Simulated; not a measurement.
# Co4Pb2, PBE: a self-consistent calculation at fixed positions

Program: an electronic-structure code (development build), plane waves with its own PAW datasets. The cell is a known structure type with other elements put in, at an estimated volume. It was generated, and needn't be a real material.

## Input

Lengths are in Å, energies in eV and positions fractional. Keys for the starting density, mixing and convergence are left out.

```yaml
crystal:
  lattice:
    - [-3.050232, 3.050232, 2.566436]
    - [3.050232, -3.050232, 2.566436]
    - [3.050232, 3.050232, -2.566436]
  atoms:
    - { symbol: Co, position: [0.417, 0.417, 0.334] }
    - { symbol: Co, position: [0.583, 0.917, 0.0] }
    - { symbol: Co, position: [0.083, 0.083, 0.666] }
    - { symbol: Co, position: [0.917, 0.583, 0.0] }
    - { symbol: Pb, position: [0.0, 0.5, 0.5] }
    - { symbol: Pb, position: [0.5, 0.0, 0.5] }
kpoints:
  mp_grid: { grid: [5, 5, 4], shift: [0.0, 0.0, 0.0] }
magnetization:
  spin_polarized: false
scf:
  occupations: { method: fermi_dirac, width: 0.0783 }
  lower_state_search: "off"
hamiltonian:
  pseudopotentials: { kind: paw }
  xc: pbe
basis:
  ecutwfc: 420
```

## Result

- Free energy: -44309.1354 eV per cell, -7384.8559 eV per atom (its zero depends on the PAW datasets)
- Energy extrapolated to zero smearing: -44308.9936 eV per cell
- Valence electrons: 96
- k-points at the start of the run: 33
- Spin: not polarised

Electrons near each atom are the smooth valence density's integral over a sphere (radii in Å: Co 1.39, Pb 1.40). The spheres may overlap, only waves up to 11 Å⁻¹ are summed, and the values aren't ionic charges.

| Atom | Electrons |
|---|---|
| Co 1 | 16.52 |
| Co 2 | 16.52 |
| Co 3 | 16.52 |
| Co 4 | 16.52 |
| Pb 5 | 12.66 |
| Pb 6 | 12.66 |

Long-wave Fourier components of the smooth valence density, as its integral over the cell times exp(-iG·r), in electrons:

| h k l | d, Å | Re | Im |
|---|---|---|---|
| 0 0 1 | 4.314 | -5.56 | 0.00 |
| 1 -1 0 | 4.314 | -5.56 | 0.00 |
| 1 -1 1 | 3.050 | -10.5 | 0.00 |
| 1 -1 -1 | 3.050 | -10.5 | 0.00 |
| 1 1 -1 | 2.566 | -33.6 | 0.00 |
| 0 1 1 | 2.409 | 0.00 | 33.1 |
| 0 1 -2 | 2.409 | 0.00 | 33.1 |
| 1 0 1 | 2.409 | 0.00 | 33.1 |
| 1 0 -2 | 2.409 | 0.00 | 33.1 |
| 1 -2 0 | 2.409 | 0.00 | 33.1 |
| 1 -2 1 | 2.409 | 0.00 | 33.1 |
| 2 -1 0 | 2.409 | 0.00 | -33.1 |
| 2 -1 -1 | 2.409 | 0.00 | -33.1 |
| 0 2 -1 | 2.206 | -20.3 | 0.00 |

This state isn't known to be the ground state.
